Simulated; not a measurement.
# Na3SO4, r2SCAN: a self-consistent calculation at fixed positions

Program: an electronic-structure code (development build), plane waves with its own PAW datasets. The cell is a crystal's, with a point defect. It was generated, and needn't be a real material.

## Input

Lengths are in Å, energies in eV and positions fractional. Keys for the starting density, mixing and convergence are left out.

```yaml
crystal:
  lattice:
    - [4.858048, 0.00626, -0.069491]
    - [-0.146341, 4.916011, 0.011987]
    - [-0.222222, -0.149832, 4.847675]
  atoms:
    - { symbol: Na, position: [0.492843, 0.501894, 0.968337] }
    - { symbol: Na, position: [0.977769, 0.492579, 0.510589] }
    - { symbol: Na, position: [0.478408, 0.985076, 0.475421] }
    - { symbol: S, position: [0.50184, 0.487602, 0.515806] }
    - { symbol: O, position: [0.322894, 0.307971, 0.325897] }
    - { symbol: O, position: [0.682684, 0.695283, 0.354136] }
    - { symbol: O, position: [0.307196, 0.687734, 0.683493] }
    - { symbol: O, position: [0.682137, 0.293025, 0.685171] }
kpoints:
  mp_grid: { grid: [4, 4, 4], shift: [0.5, 0.0, 0.0] }
magnetization:
  spin_polarized: false
scf:
  occupations: { method: fermi_dirac }
  lower_state_search: "off"
hamiltonian:
  pseudopotentials: { kind: paw }
  xc: r2scan
basis:
  ecutwfc: 500
```

## Result

- Free energy: -7641.6812 eV per cell, -955.2102 eV per atom (its zero depends on the PAW datasets)
- Energy extrapolated to zero smearing: -7641.6574 eV per cell
- Valence electrons: 57
- k-points at the start of the run: 32
- Spin: not polarised

Electrons near each atom are the smooth valence density's integral over a sphere (radii in Å: Na 1.40, S 1.32, O 0.95). The spheres may overlap, only waves up to 11 Å⁻¹ are summed, and the values aren't ionic charges.

| Atom | Electrons |
|---|---|
| Na 1 | 9.36 |
| Na 2 | 9.49 |
| Na 3 | 9.69 |
| S 4 | 9.15 |
| O 5 | 6.02 |
| O 6 | 5.93 |
| O 7 | 5.89 |
| O 8 | 5.96 |

Long-wave Fourier components of the smooth valence density, as its integral over the cell times exp(-iG·r), in electrons:

| h k l | d, Å | Re | Im |
|---|---|---|---|
| 0 1 0 | 4.914 | -19.1 | 0.06 |
| 1 0 0 | 4.848 | -20.5 | -0.31 |
| 0 0 1 | 4.844 | -21.9 | 2.18 |
| 1 0 -1 | 3.536 | 0.06 | -0.92 |
| 1 -1 0 | 3.504 | -1.72 | -0.67 |
| 0 1 -1 | 3.501 | -0.77 | 2.58 |
| 0 1 1 | 3.401 | -1.05 | -3.98 |
| 1 1 0 | 3.400 | -1.08 | -1.40 |
| 1 0 1 | 3.327 | -0.90 | -1.04 |
| 1 -1 -1 | 2.872 | 15.6 | 12.6 |
| 1 1 -1 | 2.869 | 17.4 | -12.5 |
| 1 -1 1 | 2.808 | 14.9 | -9.84 |
| 1 1 1 | 2.704 | 16.2 | 17.4 |
| 0 2 0 | 2.457 | 7.80 | 1.16 |

This state isn't known to be the ground state.
